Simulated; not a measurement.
# Tb10Ge6, r2SCAN +U: a self-consistent calculation at fixed positions

Program: an electronic-structure code (development build), plane waves with its own PAW datasets. The cell is a slab in vacuum. It was generated, and needn't be a real material.

## Input

Lengths are in Å, energies in eV and positions fractional. Keys for the starting density, mixing and convergence are left out.

```yaml
crystal:
  lattice:
    - [8.994503, 0.0, 0.0]
    - [-0.32903, 6.52468, 0.0]
    - [0.0, 0.0, 22.34712065]
  atoms:
    - { symbol: Tb, position: [0.558719, 0.998902, 0.4113486] }
    - { symbol: Tb, position: [0.059732, 0.529673, 0.51414301] }
    - { symbol: Tb, position: [0.055842, 0.049192, 0.51058966] }
    - { symbol: Tb, position: [0.56427, 0.492452, 0.40253315] }
    - { symbol: Ge, position: [0.74633, 0.274969, 0.49652688] }
    - { symbol: Ge, position: [0.369024, 0.769063, 0.49352881] }
    - { symbol: Ge, position: [0.167999, 0.28821, 0.61370852] }
    - { symbol: Ge, position: [0.869946, 0.748941, 0.4221325] }
    - { symbol: Ge, position: [0.258851, 0.236742, 0.42244146] }
    - { symbol: Ge, position: [0.963361, 0.799437, 0.6196378] }
    - { symbol: Tb, position: [0.939261, 0.267175, 0.3803622] }
    - { symbol: Tb, position: [0.200074, 0.758571, 0.38783767] }
    - { symbol: Tb, position: [0.800513, 0.292452, 0.61444044] }
    - { symbol: Tb, position: [0.710578, 0.789311, 0.53933877] }
    - { symbol: Tb, position: [0.44104, 0.27022, 0.53645471] }
    - { symbol: Tb, position: [0.312248, 0.773291, 0.61070411] }
kpoints:
  mp_grid: { grid: [2, 3, 1], shift: [0.0, 0.5, 0.0] }
magnetization:
  spin_polarized: false
scf:
  occupations: { method: fermi_dirac }
hamiltonian:
  pseudopotentials: { kind: paw }
  xc: r2scan
  hubbard:
    projectors: all-electron-ortho-atomic
    sites: [{ species: Tb, l: f, u_eff: 6.07 }]
efield:
  axis: 3
  dipole_correction: true
basis:
  ecutwfc: 500
```

## Result

- Free energy: -125325.8297 eV per cell, -7832.8644 eV per atom (its zero depends on the PAW datasets)
- Energy extrapolated to zero smearing: -125325.5212 eV per cell
- Valence electrons: 274
- k-points at the start of the run: 4
- Spin: not polarised

Electrons near each atom are the smooth valence density's integral over a sphere (radii in Å: Tb 1.40, Ge 1.40). The spheres may overlap, only waves up to 11 Å⁻¹ are summed, and the values aren't ionic charges.

| Atom | Electrons |
|---|---|
| Tb 1 | 16.72 |
| Tb 2 | 16.76 |
| Tb 3 | 16.74 |
| Tb 4 | 16.68 |
| Ge 5 | 13.11 |
| Ge 6 | 13.14 |
| Ge 7 | 12.83 |
| Ge 8 | 12.90 |
| Ge 9 | 12.94 |
| Ge 10 | 12.81 |
| Tb 11 | 16.59 |
| Tb 12 | 16.65 |
| Tb 13 | 16.63 |
| Tb 14 | 16.62 |
| Tb 15 | 16.64 |
| Tb 16 | 16.64 |

Eigenvalues of the Hubbard occupation matrices (for one spin):

- Tb 1 4f: 0.01 0.01 0.03 1.00 1.00 1.00 1.00
- Tb 2 4f: 0.01 0.01 0.01 1.00 1.00 1.00 1.00
- Tb 3 4f: 0.01 0.01 0.01 1.00 1.00 1.00 1.00
- Tb 4 4f: 0.01 0.01 0.03 1.00 1.00 1.00 1.00
- Tb 11 4f: 0.01 0.01 0.05 1.00 1.00 1.00 1.00
- Tb 12 4f: 0.01 0.01 0.03 1.00 1.00 1.00 1.00
- Tb 13 4f: 0.01 0.01 0.02 1.00 1.00 1.00 1.00
- Tb 14 4f: 0.01 0.01 0.01 1.00 1.00 1.00 1.00
- Tb 15 4f: 0.01 0.01 0.01 1.00 1.00 1.00 1.00
- Tb 16 4f: 0.01 0.01 0.02 1.00 1.00 1.00 1.00

Long-wave Fourier components of the smooth valence density, as its integral over the cell times exp(-iG·r), in electrons:

| h k l | d, Å | Re | Im |
|---|---|---|---|
| 0 0 1 | 22.347 | -235 | -4.80 |
| 0 0 2 | 11.174 | 137 | 8.46 |
| 1 0 0 | 8.983 | 18.8 | -6.94 |
| 1 0 1 | 8.335 | -10.5 | 15.4 |
| 1 0 -1 | 8.335 | -15.5 | -5.13 |
| 0 0 3 | 7.449 | -29.2 | -9.39 |
| 1 0 2 | 7.001 | -3.61 | -16.6 |
| 1 0 -2 | 7.001 | 3.61 | 15.2 |
| 0 1 0 | 6.525 | 0.07 | -2.67 |
| 0 1 1 | 6.263 | -1.77 | 2.60 |
| 0 1 -1 | 6.263 | 0.07 | 1.87 |
| 1 0 3 | 5.734 | 13.2 | 11.0 |
| 1 0 -3 | 5.734 | 7.87 | -18.4 |
| 0 1 2 | 5.634 | 3.16 | -1.27 |

This state isn't known to be the ground state.
